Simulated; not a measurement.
# P, PBE: a self-consistent calculation at fixed positions

Program: an electronic-structure code (development build), plane waves with its own PAW datasets. The system is an isolated atom, molecule or cluster in a periodic box.

## Input

Lengths are in Å, energies in eV and positions fractional. Keys for the starting density, mixing and convergence are left out.

```yaml
crystal:
  lattice:
    - [9.06165, 0.0, 0.0]
    - [0.0, 8.863947, 0.0]
    - [0.0, 0.0, 9.64919]
  atoms:
    - { symbol: P, position: [0.066325, 0.223097, 0.485958] }
kpoints:
  mp_grid: { grid: [1, 1, 1], shift: [0.0, 0.0, 0.0] }
magnetization:
  spin_polarized: false
scf:
  occupations: { method: fermi_dirac }
  lower_state_search: "off"
hamiltonian:
  pseudopotentials: { kind: paw }
  xc: pbe
basis:
  ecutwfc: 420
```

## Result

- Free energy: -750.7387 eV per cell, -750.7387 eV per atom (its zero depends on the PAW datasets)
- Energy extrapolated to zero smearing: -750.5307 eV per cell
- Valence electrons: 5
- k-points at the start of the run: 1
- Spin: not polarised

Electrons near each atom are the smooth valence density's integral over a sphere (radii in Å: P 1.39). The spheres may overlap, only waves up to 11 Å⁻¹ are summed, and the values aren't ionic charges.

| Atom | Electrons |
|---|---|
| P 1 | 3.69 |

Long-wave Fourier components of the smooth valence density, as its integral over the cell times exp(-iG·r), in electrons:

| h k l | d, Å | Re | Im |
|---|---|---|---|
| 0 0 1 | 9.649 | -4.45 | -0.39 |
| 1 0 0 | 9.062 | 4.02 | -1.78 |
| 0 1 0 | 8.864 | 0.74 | -4.31 |
| 1 0 1 | 6.606 | -3.73 | 1.27 |
| 1 0 -1 | 6.606 | -3.45 | 1.91 |
| 0 1 1 | 6.528 | -1.00 | 3.79 |
| 0 1 -1 | 6.528 | -0.32 | 3.91 |
| 1 1 0 | 6.337 | -0.95 | -3.74 |
| 1 -1 0 | 6.337 | 2.13 | 3.22 |
| 1 1 1 | 5.297 | 0.55 | 3.42 |
| 1 1 -1 | 5.297 | 1.14 | 3.27 |
| 1 -1 1 | 5.297 | -1.65 | -3.04 |
| 1 -1 -1 | 5.297 | -2.16 | -2.71 |
| 0 0 2 | 4.825 | 3.17 | 0.56 |

This state isn't known to be the ground state.
